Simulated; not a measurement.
# SbF6, BLYP: a self-consistent calculation at fixed positions

Program: an electronic-structure code (development build), plane waves with its own PAW datasets. The system is an isolated atom, molecule or cluster in a periodic box.

## Input

Lengths are in Å, energies in eV and positions fractional. Keys for the starting density, mixing and convergence are left out.

```yaml
crystal:
  lattice:
    - [13.536102, 0.0, 0.0]
    - [0.0, 14.341399, 0.0]
    - [0.0, 0.0, 13.750039]
  atoms:
    - { symbol: Sb, position: [0.501720581, 0.498623518, 0.500371124] }
    - { symbol: F, position: [0.436162133, 0.379712065, 0.488263382] }
    - { symbol: F, position: [0.597697906, 0.458670428, 0.406064882] }
    - { symbol: F, position: [0.564363153, 0.620287935, 0.511553767] }
    - { symbol: F, position: [0.402302094, 0.536933789, 0.597425548] }
    - { symbol: F, position: [0.581711991, 0.451824204, 0.603957333] }
    - { symbol: F, position: [0.418707995, 0.546762963, 0.396042667] }
kpoints:
  mp_grid: { grid: [1, 1, 1], shift: [0.0, 0.0, 0.0] }
magnetization:
  spin_polarized: true
scf:
  occupations: { method: fermi_dirac }
hamiltonian:
  pseudopotentials: { kind: paw }
  xc: blyp
basis:
  ecutwfc: 420
```

## Result

- Free energy: -11362.0459 eV per cell, -1623.1494 eV per atom (its zero depends on the PAW datasets)
- Energy extrapolated to zero smearing: -11361.9347 eV per cell
- Valence electrons: 57
- k-points at the start of the run: 1
- Spin: collinear
- Total spin moment of the cell: about 0.9 μB

Electrons near each atom are the smooth valence density's integral over a sphere (radii in Å: Sb 1.40, F 0.96). The spheres may overlap, only waves up to 11 Å⁻¹ are summed, and the values aren't ionic charges. The spin moments are the program's own, from other spheres that don't overlap.

| Atom | Electrons | Spin moment, μB |
|---|---|---|
| Sb 1 | 13.91 | 0.00 |
| F 2 | 6.62 | 0.14 |
| F 3 | 6.63 | 0.12 |
| F 4 | 6.61 | 0.14 |
| F 5 | 6.59 | 0.17 |
| F 6 | 6.64 | 0.12 |
| F 7 | 6.61 | 0.15 |

Long-wave Fourier components of the smooth valence density, as its integral over the cell times exp(-iG·r), in electrons:

| h k l | d, Å | Re | Im |
|---|---|---|---|
| 0 1 0 | 14.341 | -51.1 | -0.37 |
| 0 0 1 | 13.750 | -50.5 | 0.15 |
| 1 0 0 | 13.536 | -50.4 | 0.19 |
| 0 1 1 | 9.925 | 45.0 | 0.18 |
| 0 1 -1 | 9.925 | 45.2 | 0.50 |
| 1 1 0 | 9.844 | 45.4 | 0.18 |
| 1 -1 0 | 9.844 | 45.0 | -0.47 |
| 1 0 1 | 9.646 | 45.0 | -0.35 |
| 1 0 -1 | 9.646 | 45.0 | -0.11 |
| 1 1 1 | 8.004 | -39.7 | 0.00 |
| 1 1 -1 | 8.004 | -39.5 | -0.21 |
| 1 -1 1 | 8.004 | -40.8 | 0.64 |
| 1 -1 -1 | 8.004 | -40.4 | 0.34 |
| 0 2 0 | 7.171 | 36.6 | 0.66 |

This state isn't known to be the ground state.
